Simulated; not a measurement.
# Ge4Lu4Au4, PBE: a self-consistent calculation at fixed positions

Program: an electronic-structure code (development build), plane waves with its own PAW datasets. The cell is disordered. It was generated, and needn't be a real material.

## Input

Lengths are in Å, energies in eV and positions fractional. Keys for the starting density, mixing and convergence are left out.

```yaml
crystal:
  lattice:
    - [7.643509, 0.653894, -0.388198]
    - [0.775597, 6.090131, 0.14479]
    - [0.543145, -0.014802, 5.437095]
  atoms:
    - { symbol: Ge, position: [0.408071, 0.119631, 0.097031] }
    - { symbol: Ge, position: [0.178508, 0.078694, 0.385394] }
    - { symbol: Ge, position: [0.785242, 0.184075, 0.570894] }
    - { symbol: Ge, position: [0.664834, 0.739395, 0.174749] }
    - { symbol: Lu, position: [0.280541, 0.685067, 0.125973] }
    - { symbol: Lu, position: [0.319873, 0.423983, 0.621858] }
    - { symbol: Lu, position: [0.917899, 0.67898, 0.599077] }
    - { symbol: Lu, position: [0.974678, 0.409258, 0.108251] }
    - { symbol: Au, position: [0.181576, 0.059431, 0.821803] }
    - { symbol: Au, position: [0.651765, 0.296063, 0.98705] }
    - { symbol: Au, position: [0.531161, 0.005512, 0.496771] }
    - { symbol: Au, position: [0.564956, 0.670667, 0.767173] }
kpoints:
  mp_grid: { grid: [3, 3, 4], shift: [0.0, 0.5, 0.0] }
magnetization:
  spin_polarized: false
scf:
  occupations: { method: fermi_dirac }
  lower_state_search: "off"
hamiltonian:
  pseudopotentials: { kind: paw }
  xc: pbe
basis:
  ecutwfc: 420
```

## Result

- Free energy: -128705.4270 eV per cell, -10725.4522 eV per atom (its zero depends on the PAW datasets)
- Energy extrapolated to zero smearing: -128705.3145 eV per cell
- Valence electrons: 232
- k-points at the start of the run: 19
- Spin: not polarised

Electrons near each atom are the smooth valence density's integral over a sphere (radii in Å: Ge 1.40, Lu 1.40, Au 1.40). The spheres may overlap, only waves up to 11 Å⁻¹ are summed, and the values aren't ionic charges.

| Atom | Electrons |
|---|---|
| Ge 1 | 13.44 |
| Ge 2 | 13.30 |
| Ge 3 | 12.90 |
| Ge 4 | 13.09 |
| Lu 5 | 23.02 |
| Lu 6 | 23.01 |
| Lu 7 | 22.85 |
| Lu 8 | 23.03 |
| Au 9 | 18.11 |
| Au 10 | 18.05 |
| Au 11 | 18.26 |
| Au 12 | 18.23 |

Long-wave Fourier components of the smooth valence density, as the integral over the cell of the density times exp(-iG·r), in electrons:

| h k l | d, Å | Re | Im |
|---|---|---|---|
| 1 0 0 | 7.505 | -16.1 | -14.9 |
| 0 1 0 | 6.004 | -13.2 | -3.23 |
| 0 0 1 | 5.456 | 3.01 | 9.55 |
| 1 1 0 | 5.250 | -22.2 | -13.6 |
| 1 0 1 | 4.505 | -10.9 | -11.1 |
| 1 0 -1 | 4.327 | 1.76 | 0.17 |
| 1 -1 0 | 4.275 | -11.8 | -4.55 |
| 0 1 1 | 4.087 | -15.5 | -10.7 |
| 0 1 -1 | 3.991 | -19.0 | -0.52 |
| 1 1 1 | 3.882 | 9.18 | -23.1 |
| 2 0 0 | 3.752 | -10.8 | 2.15 |
| 1 1 -1 | 3.691 | 31.6 | -38.9 |
| 2 1 0 | 3.528 | -9.11 | -23.8 |
| 1 -1 1 | 3.377 | -14.3 | 31.8 |

This state isn't known to be the ground state.
